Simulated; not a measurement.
# O8V4, a composed functional: a self-consistent calculation at fixed positions

Program: an electronic-structure code (development build), plane waves with its own PAW datasets. The cell is strained, with displaced atoms. It was generated, and needn't be a real material.

## Input

Lengths are in Å, energies in eV and positions fractional. Keys for the starting density, mixing and convergence are left out.

```yaml
crystal:
  lattice:
    - [4.3873657, 2.72637298, 0.12172984]
    - [4.4309454, -2.79505845, 0.07187784]
    - [-0.07356159, -0.03938234, -4.50738494]
  atoms:
    - { symbol: O, position: [0.10857999, 0.11806417, 0.24750495] }
    - { symbol: O, position: [0.8666592, 0.88054102, 0.80156723] }
    - { symbol: V, position: [0.27413284, 0.73308696, 0.0079627] }
    - { symbol: V, position: [0.7271614, 0.26137174, 0.02194793] }
    - { symbol: V, position: [0.25054176, 0.21666701, 0.47721361] }
    - { symbol: V, position: [0.77089526, 0.77484534, 0.51950711] }
    - { symbol: O, position: [0.34470104, 0.92087799, 0.70761701] }
    - { symbol: O, position: [0.09541178, 0.63046129, 0.33371794] }
    - { symbol: O, position: [0.64020998, 0.07090229, 0.31848784] }
    - { symbol: O, position: [0.87041771, 0.38278229, 0.66337479] }
    - { symbol: O, position: [0.60129691, 0.62651796, 0.19901654] }
    - { symbol: O, position: [0.39443765, 0.38965237, 0.81856199] }
kpoints:
  mp_grid: { grid: [4, 4, 4], shift: [0.5, 0.0, 0.5] }
magnetization:
  spin_polarized: false
scf:
  occupations: { method: fermi_dirac }
  lower_state_search: "off"
hamiltonian:
  pseudopotentials: { kind: paw }
  xc:
    exchange: { pbe: { weight: 1.0, kappa: 1.095, mu: 0.1736 } }
    correlation: lda
basis:
  ecutwfc: 420
```

## Result

- Free energy: -16275.7138 eV per cell, -1356.3095 eV per atom (its zero depends on the PAW datasets)
- Energy extrapolated to zero smearing: -16275.6069 eV per cell
- Valence electrons: 100
- k-points at the start of the run: 32
- Spin: not polarised

Electrons near each atom are the smooth valence density's integral over a sphere (radii in Å: O 0.95, V 1.40). The spheres may overlap, only waves up to 11 Å⁻¹ are summed, and the values aren't ionic charges.

| Atom | Electrons |
|---|---|
| O 1 | 6.17 |
| O 2 | 6.04 |
| V 3 | 13.88 |
| V 4 | 13.57 |
| V 5 | 15.14 |
| V 6 | 15.50 |
| O 7 | 5.84 |
| O 8 | 5.83 |
| O 9 | 5.95 |
| O 10 | 5.73 |
| O 11 | 5.88 |
| O 12 | 5.86 |

Long-wave Fourier components of the smooth valence density, as its integral over the cell times exp(-iG·r), in electrons:

| h k l | d, Å | Re | Im |
|---|---|---|---|
| 0 1 0 | 4.713 | 3.73 | 1.07 |
| 1 0 0 | 4.645 | -0.86 | 1.01 |
| 0 0 1 | 4.504 | -3.32 | -2.27 |
| 1 1 0 | 4.407 | 0.44 | 0.83 |
| 1 0 -1 | 3.293 | -6.45 | 0.25 |
| 0 1 -1 | 3.264 | -4.01 | 1.27 |
| 0 1 1 | 3.248 | -7.15 | 0.50 |
| 1 1 -1 | 3.212 | 36.5 | 1.60 |
| 1 0 1 | 3.177 | -7.67 | -0.62 |
| 1 1 1 | 3.091 | 32.9 | 0.10 |
| 1 -1 0 | 2.760 | 1.11 | -1.39 |
| 1 2 0 | 2.611 | -10.3 | -0.61 |
| 2 1 0 | 2.576 | -9.92 | -0.30 |
| 1 -1 -1 | 2.373 | -19.5 | 1.50 |

This state isn't known to be the ground state.
